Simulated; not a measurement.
# PdCrS2, r2SCAN: a self-consistent calculation at fixed positions

Program: an electronic-structure code (development build), plane waves with its own PAW datasets. The cell is a known structure type with other elements put in, at an estimated volume. It was generated, and needn't be a real material.

## Input

Lengths are in Å, energies in eV and positions fractional. Keys for the starting density, mixing and convergence are left out.

```yaml
crystal:
  lattice:
    - [1.71393056, 2.96861143, 0.0]
    - [-1.71393056, 2.96861143, 0.0]
    - [-1.71393056, 0.98953378, 6.68657987]
  atoms:
    - { symbol: Pd, position: [0.1527, 0.6946, 0.4581] }
    - { symbol: Cr, position: [0.0, 0.0, 0.0] }
    - { symbol: S, position: [0.2703, 0.4594, 0.8109] }
    - { symbol: S, position: [0.7324, 0.5352, 0.1972] }
kpoints:
  mp_grid: { grid: [6, 6, 3], shift: [0.0, 0.5, 0.0] }
magnetization:
  spin_polarized: false
scf:
  occupations: { method: fermi_dirac }
  lower_state_search: "off"
hamiltonian:
  pseudopotentials: { kind: paw }
  xc: r2scan
basis:
  ecutwfc: 500
```

## Result

- Free energy: -12181.0682 eV per cell, -3045.2671 eV per atom (its zero depends on the PAW datasets)
- Energy extrapolated to zero smearing: -12180.9691 eV per cell
- Valence electrons: 44
- k-points at the start of the run: 33
- Spin: not polarised

Electrons near each atom are the smooth valence density's integral over a sphere (radii in Å: Pd 1.40, Cr 1.40, S 1.32). The spheres may overlap, only waves up to 11 Å⁻¹ are summed, and the values aren't ionic charges.

| Atom | Electrons |
|---|---|
| Pd 1 | 17.16 |
| Cr 2 | 13.63 |
| S 3 | 5.52 |
| S 4 | 5.49 |

Long-wave Fourier components of the smooth valence density, as its integral over the cell times exp(-iG·r), in electrons:

| h k l | d, Å | Re | Im |
|---|---|---|---|
| 0 0 1 | 6.687 | 0.42 | -4.31 |
| 0 0 2 | 3.343 | 16.3 | 6.56 |
| 0 1 1 | 2.937 | 15.2 | -9.37 |
| 1 0 0 | 2.937 | 15.2 | -9.37 |
| 1 1 0 | 2.937 | 15.2 | 9.37 |
| 0 1 0 | 2.846 | 0.64 | 10.4 |
| 1 0 -1 | 2.846 | 0.64 | 10.4 |
| 1 1 1 | 2.846 | 0.64 | -10.4 |
| 0 1 2 | 2.555 | 3.82 | 6.38 |
| 1 0 1 | 2.555 | 3.82 | 6.38 |
| 1 1 -1 | 2.555 | 3.82 | -6.38 |
| 0 1 -1 | 2.386 | 6.84 | -9.44 |
| 1 0 -2 | 2.386 | 6.84 | -9.44 |
| 1 1 2 | 2.386 | 6.84 | 9.44 |

This state isn't known to be the ground state.
